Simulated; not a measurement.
# Cd3Br, BLYP: a self-consistent calculation at fixed positions

Program: an electronic-structure code (development build), plane waves with its own PAW datasets. The cell is a known structure type with other elements put in, at an estimated volume, with no exact symmetry. It was generated, and needn't be a real material.

## Input

Lengths are in Å, energies in eV and positions fractional. Keys for the starting density, mixing and convergence are left out.

```yaml
crystal:
  lattice:
    - [4.50477867, 0.01084911, 0.0082212]
    - [0.01084911, 4.51683684, 0.00930358]
    - [0.0082212, 0.00930358, 4.51861445]
  atoms:
    - { symbol: Cd, position: [0.989778, 0.491929, 0.499703] }
    - { symbol: Cd, position: [0.50216, 0.991314, 0.499041] }
    - { symbol: Cd, position: [0.503927, 0.500482, 0.983926] }
    - { symbol: Br, position: [0.007333, 0.001706, 0.993856] }
kpoints:
  mp_grid: { grid: [4, 4, 4], shift: [0.5, 0.0, 0.0] }
magnetization:
  spin_polarized: false
scf:
  occupations: { method: fermi_dirac }
  lower_state_search: "off"
hamiltonian:
  pseudopotentials: { kind: paw }
  xc: blyp
basis:
  ecutwfc: 420
```

## Result

- Free energy: -27604.6204 eV per cell, -6901.1551 eV per atom (its zero depends on the PAW datasets)
- Energy extrapolated to zero smearing: -27604.5955 eV per cell
- Valence electrons: 67
- k-points at the start of the run: 32
- Spin: not polarised

Electrons near each atom are the smooth valence density's integral over a sphere (radii in Å: Cd 1.40, Br 1.40). The spheres may overlap, only waves up to 11 Å⁻¹ are summed, and the values aren't ionic charges.

| Atom | Electrons |
|---|---|
| Cd 1 | 18.69 |
| Cd 2 | 18.71 |
| Cd 3 | 18.71 |
| Br 4 | 6.09 |

Long-wave Fourier components of the smooth valence density, as its integral over the cell times exp(-iG·r), in electrons:

| h k l | d, Å | Re | Im |
|---|---|---|---|
| 0 0 1 | 4.519 | -11.9 | 1.71 |
| 0 1 0 | 4.517 | -11.8 | 0.07 |
| 1 0 0 | 4.505 | -11.8 | 1.48 |
| 0 1 1 | 3.201 | -10.7 | -1.40 |
| 1 1 0 | 3.197 | -10.7 | -2.76 |
| 1 0 1 | 3.196 | -10.7 | -2.13 |
| 0 1 -1 | 3.188 | -10.7 | 1.30 |
| 1 0 -1 | 3.184 | -10.6 | 0.33 |
| 1 -1 0 | 3.182 | -10.7 | 0.34 |
| 1 1 1 | 2.617 | 38.5 | 2.83 |
| 1 1 -1 | 2.603 | 38.2 | 0.02 |
| 1 -1 -1 | 2.602 | 38.3 | -2.39 |
| 1 -1 1 | 2.601 | 38.4 | 0.40 |
| 0 0 2 | 2.259 | 33.0 | 2.40 |

This state isn't known to be the ground state.
